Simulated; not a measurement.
# Re2O6, PBE: a self-consistent calculation at fixed positions

Program: an electronic-structure code (development build), plane waves with its own PAW datasets. The cell matches entry 1529828 of the Crystallography Open Database, at 1.030 times its volume per atom.

## Input

Lengths are in Å, energies in eV and positions fractional. Keys for the starting density, mixing and convergence are left out.

```yaml
crystal:
  lattice:
    - [2.448326, 4.240624, 0.0]
    - [-2.448326, 4.240624, 0.0]
    - [0.0, 0.0, 4.524959]
  atoms:
    - { symbol: Re, position: [0.3333, 0.3334, 0.25] }
    - { symbol: Re, position: [0.6666, 0.6667, 0.75] }
    - { symbol: O, position: [0.3333, 0.6667, 0.0] }
    - { symbol: O, position: [0.3333, 0.0, 0.5] }
    - { symbol: O, position: [0.0, 0.3333, 0.0] }
    - { symbol: O, position: [0.6667, 0.3333, 0.5] }
    - { symbol: O, position: [0.6667, 0.0, 0.0] }
    - { symbol: O, position: [0.0, 0.6667, 0.5] }
kpoints:
  mp_grid: { grid: [4, 4, 4], shift: [0.0, 0.0, 0.0] }
magnetization:
  spin_polarized: false
scf:
  occupations: { method: fermi_dirac, width: 0.015 }
  lower_state_search: "off"
hamiltonian:
  pseudopotentials: { kind: paw }
  xc: pbe
basis:
  ecutwfc: 420
```

## Result

- Free energy: -25136.7177 eV per cell, -3142.0897 eV per atom (its zero depends on the PAW datasets)
- Energy extrapolated to zero smearing: -25136.7167 eV per cell
- Valence electrons: 66
- k-points at the start of the run: 24
- Spin: not polarised

Electrons near each atom are the smooth valence density's integral over a sphere (radii in Å: Re 1.40, O 0.95). The spheres may overlap, only waves up to 11 Å⁻¹ are summed, and the values aren't ionic charges.

| Atom | Electrons |
|---|---|
| Re 1 | 14.01 |
| Re 2 | 14.01 |
| O 3 | 5.64 |
| O 4 | 5.64 |
| O 5 | 5.64 |
| O 6 | 5.64 |
| O 7 | 5.64 |
| O 8 | 5.64 |

Long-wave Fourier components of the smooth valence density, as the integral over the cell of the density times exp(-iG·r), in electrons:

| h k l | d, Å | Re | Im |
|---|---|---|---|
| 0 1 0 | 4.241 | -10.4 | 0.00 |
| 1 0 0 | 4.241 | -10.4 | 0.00 |
| 1 1 0 | 4.241 | -10.4 | 0.00 |
| 0 1 1 | 3.094 | -14.2 | 0.00 |
| 0 1 -1 | 3.094 | 14.2 | 0.00 |
| 1 0 1 | 3.094 | -14.2 | 0.00 |
| 1 0 -1 | 3.094 | 14.2 | 0.00 |
| 1 1 1 | 3.094 | 14.2 | 0.00 |
| 1 1 -1 | 3.094 | -14.2 | 0.00 |
| 1 -1 0 | 2.448 | 1.35 | 0.01 |
| 1 2 0 | 2.448 | 1.35 | 0.00 |
| 2 1 0 | 2.448 | 1.35 | 0.00 |
| 0 0 2 | 2.263 | 9.66 | 0.00 |
| 1 -1 1 | 2.153 | 0.00 | 17.0 |

This state isn't known to be the ground state.
